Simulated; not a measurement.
# MgSb, PBE: a self-consistent calculation at fixed positions

Program: an electronic-structure code (development build), plane waves with its own PAW datasets. The cell is a known structure type with other elements put in, at an estimated volume, with no exact symmetry. It was generated, and needn't be a real material.

## Input

Lengths are in Å, energies in eV and positions fractional. Keys for the starting density, mixing and convergence are left out.

```yaml
crystal:
  lattice:
    - [0.01181017, 2.83346186, 2.84625297]
    - [2.8768727, 0.05614101, 2.80192313]
    - [2.97900875, 2.89126707, -0.04599503]
  atoms:
    - { symbol: Mg, position: [0.574252, 0.488459, 0.430776] }
    - { symbol: Sb, position: [0.028004, 0.954401, 0.005535] }
kpoints:
  mp_grid: { grid: [6, 6, 5], shift: [0.0, 0.5, 0.0] }
magnetization:
  spin_polarized: false
scf:
  occupations: { method: fermi_dirac }
  lower_state_search: "off"
hamiltonian:
  pseudopotentials: { kind: paw }
  xc: pbe
basis:
  ecutwfc: 420
```

## Result

- Free energy: -8408.3287 eV per cell, -4204.1643 eV per atom (its zero depends on the PAW datasets)
- Energy extrapolated to zero smearing: -8408.3118 eV per cell
- Valence electrons: 25
- k-points at the start of the run: 90
- Spin: not polarised

Electrons near each atom are the smooth valence density's integral over a sphere (radii in Å: Mg 1.40, Sb 1.40). The spheres may overlap, only waves up to 11 Å⁻¹ are summed, and the values aren't ionic charges.

| Atom | Electrons |
|---|---|
| Mg 1 | 9.03 |
| Sb 2 | 13.21 |

Long-wave Fourier components of the smooth valence density, as its integral over the cell times exp(-iG·r), in electrons:

| h k l | d, Å | Re | Im |
|---|---|---|---|
| 0 0 1 | 3.388 | 3.04 | -3.52 |
| 1 1 1 | 3.318 | 2.23 | 0.43 |
| 1 0 0 | 3.300 | 2.88 | 1.66 |
| 0 1 0 | 3.233 | 1.79 | 2.16 |
| 0 1 1 | 2.919 | 14.5 | 5.56 |
| 1 1 0 | 2.846 | 14.7 | -1.73 |
| 1 0 1 | 2.833 | 15.1 | -1.97 |
| 1 1 2 | 2.074 | 11.3 | 2.95 |
| 1 0 -1 | 2.071 | 9.62 | -5.46 |
| 2 1 1 | 2.008 | 11.0 | -2.96 |
| 0 1 -1 | 2.007 | 10.9 | -0.20 |
| 1 2 1 | 2.007 | 11.2 | 2.72 |
| 1 -1 0 | 1.994 | 10.1 | -5.54 |
| 0 1 2 | 1.787 | 1.79 | -3.26 |

This state isn't known to be the ground state.
